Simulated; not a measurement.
# As5Ge5, PBE: a self-consistent calculation at fixed positions

Program: an electronic-structure code (development build), plane waves with its own PAW datasets. The cell is a slab in vacuum. It was generated, and needn't be a real material.

## Input

Lengths are in Å, energies in eV and positions fractional. Keys for the starting density, mixing and convergence are left out.

```yaml
crystal:
  lattice:
    - [3.633256, 0.0, 0.0]
    - [-1.837856, 3.456861, 0.0]
    - [0.0, 0.0, 31.9362364]
  atoms:
    - { symbol: As, position: [0.485724, 0.316764, 0.28490326] }
    - { symbol: As, position: [0.796245, 0.866833, 0.38356852] }
    - { symbol: As, position: [0.091166, 0.42988, 0.48151961] }
    - { symbol: As, position: [0.391467, 0.999904, 0.57481202] }
    - { symbol: As, position: [0.713026, 0.606016, 0.67163704] }
    - { symbol: Ge, position: [0.214688, 0.714296, 0.32796811] }
    - { symbol: Ge, position: [0.504822, 0.308829, 0.42577783] }
    - { symbol: Ge, position: [0.821103, 0.844282, 0.51742824] }
    - { symbol: Ge, position: [0.109412, 0.431154, 0.6137999] }
    - { symbol: Ge, position: [0.383625, 0.039669, 0.71509674] }
kpoints:
  mp_grid: { grid: [6, 5, 1], shift: [0.5, 0.5, 0.0] }
magnetization:
  spin_polarized: false
scf:
  occupations: { method: fermi_dirac }
hamiltonian:
  pseudopotentials: { kind: paw }
  xc: pbe
basis:
  ecutwfc: 420
efield:
  axis: 3
  dipole_correction: true
  amplitude: -0.203
```

## Result

- Free energy: -45753.6383 eV per cell, -4575.3638 eV per atom (its zero depends on the PAW datasets)
- Energy extrapolated to zero smearing: -45753.5804 eV per cell
- Valence electrons: 145
- k-points at the start of the run: 15
- Spin: not polarised

Electrons near each atom are the smooth valence density's integral over a sphere (radii in Å: As 1.40, Ge 1.40). The spheres may overlap, only waves up to 11 Å⁻¹ are summed, and the values aren't ionic charges.

| Atom | Electrons |
|---|---|
| As 1 | 13.87 |
| As 2 | 14.16 |
| As 3 | 14.29 |
| As 4 | 14.21 |
| As 5 | 14.11 |
| Ge 6 | 12.92 |
| Ge 7 | 13.00 |
| Ge 8 | 13.06 |
| Ge 9 | 12.98 |
| Ge 10 | 12.70 |

Long-wave Fourier components of the smooth valence density, as its integral over the cell times exp(-iG·r), in electrons:

| h k l | d, Å | Re | Im |
|---|---|---|---|
| 0 0 1 | 31.936 | -96.0 | -0.63 |
| 0 0 2 | 15.968 | 6.54 | 0.14 |
| 0 0 3 | 10.645 | 29.6 | 0.75 |
| 0 0 4 | 7.984 | -3.04 | -0.65 |
| 0 0 5 | 6.387 | -20.4 | -0.18 |
| 0 0 6 | 5.323 | 5.04 | 0.51 |
| 0 0 7 | 4.562 | 15.5 | -0.43 |
| 0 0 8 | 3.992 | -4.93 | 1.23 |
| 0 0 9 | 3.549 | -21.0 | -2.83 |
| 0 1 0 | 3.457 | -4.30 | 2.43 |
| 0 1 1 | 3.437 | 1.39 | 2.69 |
| 0 1 -1 | 3.437 | 5.10 | -9.21 |
| 0 1 2 | 3.379 | -0.58 | 0.61 |
| 0 1 -2 | 3.379 | 1.92 | -0.05 |

This state isn't known to be the ground state.
